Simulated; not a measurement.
# Tm4Sb2O4, PBE: a self-consistent calculation at fixed positions

Program: an electronic-structure code (development build), plane waves with its own PAW datasets. The cell is a slab in vacuum. It was generated, and needn't be a real material.

## Input

Lengths are in Å, energies in eV and positions fractional. Keys for the starting density, mixing and convergence are left out.

```yaml
crystal:
  lattice:
    - [5.384353, 0.0, 0.0]
    - [0.004331, 7.037934, 0.0]
    - [0.0, 0.0, 21.05169648]
  atoms:
    - { symbol: Tm, position: [0.754284, 0.344493, 0.40376793] }
    - { symbol: Tm, position: [0.254474, 0.471982, 0.52397809] }
    - { symbol: Tm, position: [0.755146, 0.814275, 0.48217736] }
    - { symbol: Tm, position: [0.247869, 0.945949, 0.59623207] }
    - { symbol: Sb, position: [0.241278, 0.071506, 0.44730682] }
    - { symbol: Sb, position: [0.737544, 0.222757, 0.55628113] }
    - { symbol: O, position: [0.995635, 0.579854, 0.44493649] }
    - { symbol: O, position: [0.477489, 0.716658, 0.56323133] }
    - { symbol: O, position: [0.493777, 0.571889, 0.44323656] }
    - { symbol: O, position: [0.985648, 0.718467, 0.56273142] }
kpoints:
  mp_grid: { grid: [4, 3, 1], shift: [0.0, 0.5, 0.0] }
magnetization:
  spin_polarized: false
scf:
  occupations: { method: fermi_dirac }
hamiltonian:
  pseudopotentials: { kind: paw }
  xc: pbe
efield:
  axis: 3
  dipole_correction: true
basis:
  ecutwfc: 420
```

## Result

- Free energy: -66890.0080 eV per cell, -6689.0008 eV per atom (its zero depends on the PAW datasets)
- Energy extrapolated to zero smearing: -66889.2272 eV per cell
- Valence electrons: 146
- k-points at the start of the run: 7
- Spin: not polarised

Electrons near each atom are the smooth valence density's integral over a sphere (radii in Å: Tm 1.40, Sb 1.40, O 0.95). The spheres may overlap, only waves up to 11 Å⁻¹ are summed, and the values aren't ionic charges.

| Atom | Electrons |
|---|---|
| Tm 1 | 20.85 |
| Tm 2 | 20.91 |
| Tm 3 | 20.93 |
| Tm 4 | 20.94 |
| Sb 5 | 13.03 |
| Sb 6 | 13.02 |
| O 7 | 5.57 |
| O 8 | 5.59 |
| O 9 | 5.55 |
| O 10 | 5.57 |

Long-wave Fourier components of the smooth valence density, as its integral over the cell times exp(-iG·r), in electrons:

| h k l | d, Å | Re | Im |
|---|---|---|---|
| 0 0 1 | 21.052 | -133 | 1.69 |
| 0 0 2 | 10.526 | 97.9 | -2.92 |
| 0 1 0 | 7.038 | -2.81 | 3.10 |
| 0 0 3 | 7.017 | -52.8 | 3.38 |
| 0 1 1 | 6.675 | -6.77 | 8.33 |
| 0 1 -1 | 6.675 | 14.8 | -17.9 |
| 0 1 2 | 5.851 | 9.44 | -10.9 |
| 0 1 -2 | 5.851 | -23.6 | 28.9 |
| 1 0 0 | 5.384 | 0.61 | -0.40 |
| 0 0 4 | 5.263 | 11.0 | -2.99 |
| 1 0 1 | 5.216 | 18.4 | -0.45 |
| 1 0 -1 | 5.216 | -19.4 | 1.17 |
| 0 1 3 | 4.969 | -3.90 | 2.98 |
| 0 1 -3 | 4.969 | 24.8 | -30.7 |

This state isn't known to be the ground state.
